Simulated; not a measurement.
# Cd2Hg2O4, PBE: a self-consistent calculation at fixed positions

Program: an electronic-structure code (development build), plane waves with its own PAW datasets. The cell is strained, with displaced atoms. It was generated, and needn't be a real material.

## Input

Lengths are in Å, energies in eV and positions fractional. Keys for the starting density, mixing and convergence are left out.

```yaml
crystal:
  lattice:
    - [2.867548, 5.118645, -0.018859]
    - [2.849638, -1.695954, -0.004552]
    - [0.140413, 0.012508, -5.762663]
  atoms:
    - { symbol: Cd, position: [0.049647, 0.958766, 0.95929] }
    - { symbol: Cd, position: [0.503743, 0.495355, 0.995612] }
    - { symbol: Hg, position: [0.271238, 0.75705, 0.537415] }
    - { symbol: Hg, position: [0.732926, 0.250586, 0.519785] }
    - { symbol: O, position: [0.199764, 0.431146, 0.209208] }
    - { symbol: O, position: [0.682294, 0.03898, 0.227336] }
    - { symbol: O, position: [0.325554, 0.97555, 0.810199] }
    - { symbol: O, position: [0.872844, 0.508613, 0.779868] }
kpoints:
  mp_grid: { grid: [3, 5, 3], shift: [0.0, 0.0, 0.5] }
magnetization:
  spin_polarized: false
scf:
  occupations: { method: fermi_dirac }
  lower_state_search: "off"
hamiltonian:
  pseudopotentials: { kind: paw }
  xc: pbe
basis:
  ecutwfc: 420
```

## Result

- Free energy: -46396.9319 eV per cell, -5799.6165 eV per atom (its zero depends on the PAW datasets)
- Energy extrapolated to zero smearing: -46396.9312 eV per cell
- Valence electrons: 104
- k-points at the start of the run: 23
- Spin: not polarised

Electrons near each atom are the smooth valence density's integral over a sphere (radii in Å: Cd 1.40, Hg 1.40, O 0.95). The spheres may overlap, only waves up to 11 Å⁻¹ are summed, and the values aren't ionic charges.

| Atom | Electrons |
|---|---|
| Cd 1 | 19.29 |
| Cd 2 | 18.82 |
| Hg 3 | 19.06 |
| Hg 4 | 19.10 |
| O 5 | 5.56 |
| O 6 | 5.67 |
| O 7 | 5.99 |
| O 8 | 5.70 |

Long-wave Fourier components of the smooth valence density, as its integral over the cell times exp(-iG·r), in electrons:

| h k l | d, Å | Re | Im |
|---|---|---|---|
| 1 0 0 | 5.864 | -4.22 | -6.10 |
| 0 0 1 | 5.762 | 6.07 | 10.7 |
| 1 0 1 | 4.147 | 5.66 | -1.64 |
| 1 0 -1 | 4.074 | -1.07 | -10.8 |
| 0 1 0 | 3.314 | 0.28 | 1.05 |
| 2 0 0 | 2.932 | -8.76 | -5.65 |
| 1 -1 0 | 2.919 | -7.53 | -7.18 |
| 0 1 1 | 2.900 | -6.79 | 5.12 |
| 0 0 2 | 2.881 | 31.6 | -0.11 |
| 1 1 0 | 2.853 | 41.3 | -1.11 |
| 0 1 -1 | 2.846 | 4.81 | 0.45 |
| 2 0 1 | 2.632 | 29.8 | -4.48 |
| 1 -1 -1 | 2.615 | 27.2 | -3.30 |
| 1 0 2 | 2.604 | -5.13 | 3.21 |

This state isn't known to be the ground state.
